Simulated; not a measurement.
# Lu2As2F8, a composed functional: a self-consistent calculation at fixed positions

Program: an electronic-structure code (development build), plane waves with its own PAW datasets. The cell is a known structure type with other elements put in, at an estimated volume. It was generated, and needn't be a real material.

## Input

Lengths are in Å, energies in eV and positions fractional. Keys for the starting density, mixing and convergence are left out.

```yaml
crystal:
  lattice:
    - [-3.642471, 3.642471, 3.264019]
    - [3.642471, -3.642471, 3.264019]
    - [3.642471, 3.642471, -3.264019]
  atoms:
    - { symbol: Lu, position: [0.875, 0.125, 0.75] }
    - { symbol: Lu, position: [0.125, 0.875, 0.25] }
    - { symbol: As, position: [0.625, 0.375, 0.25] }
    - { symbol: As, position: [0.375, 0.625, 0.75] }
    - { symbol: F, position: [0.6322, 0.1989, 0.4333] }
    - { symbol: F, position: [0.1989, 0.2656, 0.5667] }
    - { symbol: F, position: [0.2656, 0.1989, 0.0667] }
    - { symbol: F, position: [0.1989, 0.6322, 0.9333] }
    - { symbol: F, position: [0.3678, 0.8011, 0.5667] }
    - { symbol: F, position: [0.8011, 0.3678, 0.0667] }
    - { symbol: F, position: [0.7344, 0.8011, 0.9333] }
    - { symbol: F, position: [0.8011, 0.7344, 0.4333] }
kpoints:
  mp_grid: { grid: [4, 4, 4], shift: [0.0, 0.0, 0.0] }
magnetization:
  spin_polarized: false
scf:
  occupations: { method: fermi_dirac }
  lower_state_search: "off"
hamiltonian:
  pseudopotentials: { kind: paw }
  xc: { exchange: { slater: 0.13, rpw86: 0.87 }, correlation: lda }
total_charge: -2
basis:
  ecutwfc: 420
```

## Result

- Free energy: -46013.3096 eV per cell, -3834.4425 eV per atom (its zero depends on the PAW datasets)
- Energy extrapolated to zero smearing: -46013.1385 eV per cell
- Valence electrons: 138
- k-points at the start of the run: 13
- Spin: not polarised

Electrons near each atom are the smooth valence density's integral over a sphere (radii in Å: Lu 1.40, As 1.40, F 0.96). The spheres may overlap, only waves up to 11 Å⁻¹ are summed, and the values aren't ionic charges.

| Atom | Electrons |
|---|---|
| Lu 1 | 23.01 |
| Lu 2 | 23.01 |
| As 3 | 16.21 |
| As 4 | 16.21 |
| F 5 | 6.87 |
| F 6 | 6.87 |
| F 7 | 6.87 |
| F 8 | 6.87 |
| F 9 | 6.87 |
| F 10 | 6.87 |
| F 11 | 6.87 |
| F 12 | 6.87 |

Long-wave Fourier components of the smooth valence density, as its integral over the cell times exp(-iG·r), in electrons:

| h k l | d, Å | Re | Im |
|---|---|---|---|
| 0 1 -1 | 4.862 | -10.2 | 0.00 |
| 1 0 0 | 4.862 | 10.2 | 0.00 |
| 0 1 0 | 4.862 | 10.2 | 0.00 |
| 1 0 -1 | 4.862 | 10.2 | 0.00 |
| 1 -1 1 | 3.643 | -67.8 | 0.00 |
| 1 -1 -1 | 3.643 | 67.8 | 0.00 |
| 1 0 1 | 2.915 | 2.64 | 0.00 |
| 0 1 1 | 2.915 | -2.64 | 0.00 |
| 0 1 -2 | 2.915 | 2.64 | 0.00 |
| 1 0 -2 | 2.915 | 2.64 | 0.00 |
| 1 -2 1 | 2.915 | 2.64 | 0.00 |
| 2 -1 0 | 2.915 | 2.64 | 0.00 |
| 2 -1 -1 | 2.915 | -2.64 | 0.00 |
| 1 -2 0 | 2.915 | 2.64 | 0.00 |

This state isn't known to be the ground state.
